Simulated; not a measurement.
# MgTe, PBE: a self-consistent calculation at fixed positions

Program: an electronic-structure code (development build), plane waves with its own PAW datasets. The cell is a known structure type with other elements put in, then strained and with its atoms displaced. It was generated, and needn't be a real material.

## Input

Lengths are in Å, energies in eV and positions fractional. Keys for the starting density, mixing and convergence are left out.

```yaml
crystal:
  lattice:
    - [0.01829, 2.857563, 2.868607]
    - [2.890791, -0.010514, 2.897411]
    - [2.88056, 2.876135, -0.000283]
  atoms:
    - { symbol: Mg, position: [0.024255, 0.026396, 0.978337] }
    - { symbol: Te, position: [0.496167, 0.467113, 0.517213] }
kpoints:
  mp_grid: { grid: [6, 5, 5], shift: [0.0, 0.0, 0.0] }
magnetization:
  spin_polarized: false
scf:
  occupations: { method: fermi_dirac }
  lower_state_search: "off"
hamiltonian:
  pseudopotentials: { kind: paw }
  xc: pbe
basis:
  ecutwfc: 420
```

## Result

- Free energy: -8905.1604 eV per cell, -4452.5802 eV per atom (its zero depends on the PAW datasets)
- Energy extrapolated to zero smearing: -8905.1600 eV per cell
- Valence electrons: 26
- k-points at the start of the run: 76
- Spin: not polarised

Electrons near each atom are the smooth valence density's integral over a sphere (radii in Å: Mg 1.40, Te 1.40). The spheres may overlap, only waves up to 11 Å⁻¹ are summed, and the values aren't ionic charges.

| Atom | Electrons |
|---|---|
| Mg 1 | 8.96 |
| Te 2 | 14.34 |

Long-wave Fourier components of the smooth valence density, as its integral over the cell times exp(-iG·r), in electrons:

| h k l | d, Å | Re | Im |
|---|---|---|---|
| 0 1 0 | 3.341 | -2.85 | -3.39 |
| 0 0 1 | 3.326 | -2.95 | 2.14 |
| 1 1 1 | 3.325 | -2.99 | -2.63 |
| 1 0 0 | 3.297 | -2.98 | -1.38 |
| 1 1 0 | 2.883 | 15.4 | -0.12 |
| 0 1 1 | 2.876 | 15.9 | 0.68 |
| 1 0 1 | 2.872 | 15.9 | -0.87 |
| 1 2 1 | 2.046 | 11.3 | -0.03 |
| 0 1 -1 | 2.045 | 11.4 | 0.14 |
| 1 1 2 | 2.035 | 11.9 | -0.18 |
| 1 -1 0 | 2.029 | 11.8 | -1.02 |
| 1 0 -1 | 2.026 | 11.5 | -0.86 |
| 2 1 1 | 2.024 | 11.4 | -1.03 |
| 1 2 0 | 1.747 | 0.23 | -4.50 |

This state isn't known to be the ground state.
